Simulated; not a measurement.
# B2Ti2O6, r2SCAN: a self-consistent calculation at fixed positions

Program: an electronic-structure code (development build), plane waves with its own PAW datasets. The cell is a known structure type with other elements put in, at an estimated volume. It was generated, and needn't be a real material.

## Input

Lengths are in Å, energies in eV and positions fractional. Keys for the starting density, mixing and convergence are left out.

```yaml
crystal:
  lattice:
    - [2.39103124, 4.14138524, 0.0]
    - [-2.39103124, 4.14138524, 0.0]
    - [-2.39103124, 1.38045839, 4.38340327]
  atoms:
    - { symbol: B, position: [0.35563, 0.28874, 0.06689] }
    - { symbol: B, position: [0.64437, 0.71126, 0.93311] }
    - { symbol: Ti, position: [0.14496, 0.71008, 0.43488] }
    - { symbol: Ti, position: [0.85504, 0.28992, 0.56512] }
    - { symbol: O, position: [0.56231, 0.21308, 0.73923] }
    - { symbol: O, position: [0.22461, 0.82308, 0.73923] }
    - { symbol: O, position: [0.95231, 0.48538, 0.73923] }
    - { symbol: O, position: [0.43769, 0.78692, 0.26077] }
    - { symbol: O, position: [0.77539, 0.17692, 0.26077] }
    - { symbol: O, position: [0.04769, 0.51462, 0.26077] }
kpoints:
  mp_grid: { grid: [5, 5, 4], shift: [0.0, 0.5, 0.5] }
magnetization:
  spin_polarized: false
scf:
  occupations: { method: fermi_dirac }
  lower_state_search: "off"
hamiltonian:
  pseudopotentials: { kind: paw }
  xc: r2scan
basis:
  ecutwfc: 500
```

## Result

- Free energy: -8732.3558 eV per cell, -873.2356 eV per atom (its zero depends on the PAW datasets)
- Energy extrapolated to zero smearing: -8732.3111 eV per cell
- Valence electrons: 66
- k-points at the start of the run: 50
- Spin: not polarised

Electrons near each atom are the smooth valence density's integral over a sphere (radii in Å: B 1.15, Ti 1.40, O 0.95). The spheres may overlap, only waves up to 11 Å⁻¹ are summed, and the values aren't ionic charges.

| Atom | Electrons |
|---|---|
| B 1 | 2.19 |
| B 2 | 2.19 |
| Ti 3 | 13.29 |
| Ti 4 | 13.29 |
| O 5 | 5.83 |
| O 6 | 5.83 |
| O 7 | 5.83 |
| O 8 | 5.83 |
| O 9 | 5.83 |
| O 10 | 5.83 |

Long-wave Fourier components of the smooth valence density, as its integral over the cell times exp(-iG·r), in electrons:

| h k l | d, Å | Re | Im |
|---|---|---|---|
| 0 0 1 | 4.383 | -15.6 | 0.00 |
| 0 1 1 | 3.950 | 10.6 | 0.00 |
| 1 0 0 | 3.950 | 10.6 | 0.00 |
| 1 1 0 | 3.950 | 10.6 | 0.00 |
| 1 1 1 | 3.504 | -7.77 | 0.00 |
| 0 1 0 | 3.504 | -7.77 | 0.00 |
| 1 0 -1 | 3.504 | -7.77 | 0.00 |
| 0 1 2 | 2.575 | -10.2 | 0.00 |
| 1 0 1 | 2.575 | -10.2 | 0.00 |
| 1 1 -1 | 2.575 | -10.2 | 0.00 |
| 1 -1 -1 | 2.391 | 2.36 | 0.00 |
| 1 2 1 | 2.391 | 2.36 | 0.00 |
| 2 1 0 | 2.391 | 2.36 | 0.00 |
| 0 1 -1 | 2.220 | -2.57 | 0.00 |

This state isn't known to be the ground state.
